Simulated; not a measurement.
# Ta2O9SrBa3, r2SCAN: a self-consistent calculation at fixed positions

Program: an electronic-structure code (development build), plane waves with its own PAW datasets. The cell matches entry 4124646 of the Crystallography Open Database, at 0.994 times its volume per atom.

## Input

Lengths are in Å, energies in eV and positions fractional. Keys for the starting density, mixing and convergence are left out.

```yaml
crystal:
  lattice:
    - [2.969335, 5.143038, 0.0]
    - [-2.969335, 5.143038, 0.0]
    - [0.0, 0.0, 7.455776]
  atoms:
    - { symbol: Ta, position: [0.3333, 0.3334, 0.1667] }
    - { symbol: Ta, position: [0.6667, 0.6666, 0.8333] }
    - { symbol: O, position: [0.1667, 0.6666, 0.3333] }
    - { symbol: O, position: [0.1667, 0.1667, 0.3333] }
    - { symbol: O, position: [0.6666, 0.1667, 0.3333] }
    - { symbol: O, position: [0.8333, 0.3334, 0.6667] }
    - { symbol: O, position: [0.3334, 0.8333, 0.6667] }
    - { symbol: O, position: [0.8333, 0.8333, 0.6667] }
    - { symbol: Sr, position: [0.0, 0.0, 0.5] }
    - { symbol: Ba, position: [0.0, 0.0, 0.0] }
    - { symbol: O, position: [0.5, 0.5, 0.0] }
    - { symbol: O, position: [0.0, 0.5, 0.0] }
    - { symbol: O, position: [0.5, 0.0, 0.0] }
    - { symbol: Ba, position: [0.3333, 0.3334, 0.6667] }
    - { symbol: Ba, position: [0.6667, 0.6666, 0.3333] }
kpoints:
  mp_grid: { grid: [4, 4, 3], shift: [0.0, 0.0, 0.5] }
magnetization:
  spin_polarized: false
scf:
  occupations: { method: gaussian, width: 0.0439 }
  lower_state_search: "off"
hamiltonian:
  pseudopotentials: { kind: paw }
  xc: r2scan
basis:
  ecutwfc: 500
```

## Result

- Free energy: -46474.5347 eV per cell, -3098.3023 eV per atom (its zero depends on the PAW datasets)
- Energy extrapolated to zero smearing: -46474.5347 eV per cell
- Valence electrons: 120
- k-points at the start of the run: 17
- Spin: not polarised

Electrons near each atom are the smooth valence density's integral over a sphere (radii in Å: Ta 1.40, O 0.95, Sr 1.40, Ba 1.40). The spheres may overlap, only waves up to 11 Å⁻¹ are summed, and the values aren't ionic charges.

| Atom | Electrons |
|---|---|
| Ta 1 | 11.14 |
| Ta 2 | 11.14 |
| O 3 | 5.70 |
| O 4 | 5.70 |
| O 5 | 5.70 |
| O 6 | 5.70 |
| O 7 | 5.70 |
| O 8 | 5.70 |
| Sr 9 | 9.00 |
| Ba 10 | 7.34 |
| O 11 | 5.73 |
| O 12 | 5.73 |
| O 13 | 5.73 |
| Ba 14 | 7.34 |
| Ba 15 | 7.34 |

Long-wave Fourier components of the smooth valence density, as its integral over the cell times exp(-iG·r), in electrons:

| h k l | d, Å | Re | Im |
|---|---|---|---|
| 0 0 1 | 7.456 | 2.37 | 0.00 |
| 0 1 0 | 5.143 | -2.20 | 0.00 |
| 1 0 0 | 5.143 | -2.18 | 0.00 |
| 1 1 0 | 5.143 | -2.18 | 0.00 |
| 0 1 1 | 4.234 | -23.3 | 0.00 |
| 0 1 -1 | 4.234 | 2.12 | 0.00 |
| 1 0 1 | 4.234 | -23.3 | 0.00 |
| 1 0 -1 | 4.234 | 2.12 | 0.00 |
| 1 1 1 | 4.234 | 2.12 | 0.00 |
| 1 1 -1 | 4.234 | -23.3 | 0.00 |
| 0 0 2 | 3.728 | -2.22 | 0.00 |
| 0 1 2 | 3.018 | -1.45 | 0.00 |
| 0 1 -2 | 3.018 | 14.2 | 0.00 |
| 1 0 2 | 3.018 | -1.47 | 0.00 |

This state isn't known to be the ground state.
